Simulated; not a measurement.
# Tl4Pb2Hf2S8, RPBE: a self-consistent calculation at fixed positions

Program: an electronic-structure code (development build), plane waves with its own PAW datasets. The cell is a known structure type with other elements put in, at an estimated volume, with no exact symmetry. It was generated, and needn't be a real material.

## Input

Lengths are in Å, energies in eV and positions fractional. Keys for the starting density, mixing and convergence are left out.

```yaml
crystal:
  lattice:
    - [0.03288913, 8.35301341, 0.02331843]
    - [7.69617075, -4.14557932, 0.00369299]
    - [2.19507063, -0.00910569, -6.53688538]
  atoms:
    - { symbol: Tl, position: [0.648509, 0.500548, 0.761217] }
    - { symbol: Tl, position: [0.123881, 0.498472, 0.765088] }
    - { symbol: Tl, position: [0.371152, 0.489796, 0.222247] }
    - { symbol: Tl, position: [0.881569, 0.516885, 0.256441] }
    - { symbol: Pb, position: [0.628591, 0.023912, 0.732423] }
    - { symbol: Pb, position: [0.384102, 0.01066, 0.263316] }
    - { symbol: Hf, position: [0.110614, 0.986099, 0.763109] }
    - { symbol: Hf, position: [0.866992, 0.012018, 0.257406] }
    - { symbol: S, position: [0.188221, 0.176506, 0.989566] }
    - { symbol: S, position: [0.008305, 0.793431, 0.522612] }
    - { symbol: S, position: [0.799739, 0.801124, 0.996109] }
    - { symbol: S, position: [0.988702, 0.180692, 0.510308] }
    - { symbol: S, position: [0.464496, 0.233233, 0.529049] }
    - { symbol: S, position: [0.218579, 0.773671, 0.942159] }
    - { symbol: S, position: [0.571536, 0.796617, 0.472829] }
    - { symbol: S, position: [0.781305, 0.213473, 0.033449] }
kpoints:
  mp_grid: { grid: [3, 3, 3], shift: [0.0, 0.0, 0.5] }
magnetization:
  spin_polarized: false
scf:
  occupations: { method: fermi_dirac }
  lower_state_search: "off"
hamiltonian:
  pseudopotentials: { kind: paw }
  xc: rpbe
basis:
  ecutwfc: 420
```

## Result

- Free energy: -108405.2909 eV per cell, -6775.3307 eV per atom (its zero depends on the PAW datasets)
- Energy extrapolated to zero smearing: -108405.2908 eV per cell
- Valence electrons: 180
- k-points at the start of the run: 14
- Spin: not polarised

Electrons near each atom are the smooth valence density's integral over a sphere (radii in Å: Tl 1.40, Pb 1.40, Hf 1.40, S 1.32). The spheres may overlap, only waves up to 11 Å⁻¹ are summed, and the values aren't ionic charges.

| Atom | Electrons |
|---|---|
| Tl 1 | 11.18 |
| Tl 2 | 11.21 |
| Tl 3 | 11.15 |
| Tl 4 | 11.18 |
| Pb 5 | 11.86 |
| Pb 6 | 11.81 |
| Hf 7 | 23.91 |
| Hf 8 | 23.91 |
| S 9 | 5.39 |
| S 10 | 5.34 |
| S 11 | 5.34 |
| S 12 | 5.41 |
| S 13 | 5.27 |
| S 14 | 5.36 |
| S 15 | 5.35 |
| S 16 | 5.41 |

Long-wave Fourier components of the smooth valence density, as its integral over the cell times exp(-iG·r), in electrons:

| h k l | d, Å | Re | Im |
|---|---|---|---|
| 0 1 0 | 7.316 | 38.1 | -1.43 |
| 1 0 0 | 7.283 | 24.9 | 5.10 |
| 1 -1 0 | 7.225 | 18.1 | -1.31 |
| 0 0 1 | 6.541 | 1.61 | 2.40 |
| 0 1 1 | 5.890 | -7.84 | 0.40 |
| 1 -1 -1 | 5.292 | -21.1 | 0.31 |
| 1 0 1 | 5.284 | 22.7 | -0.15 |
| 1 0 -1 | 4.535 | -12.1 | -8.58 |
| 1 -1 1 | 4.502 | 21.7 | -0.82 |
| 0 1 -1 | 4.253 | -0.50 | 0.39 |
| 1 1 0 | 4.229 | 17.3 | 5.88 |
| 1 -2 0 | 4.195 | 9.46 | 2.87 |
| 2 -1 0 | 4.176 | -1.41 | 0.02 |
| 1 1 1 | 4.095 | 18.4 | 3.30 |

This state isn't known to be the ground state.
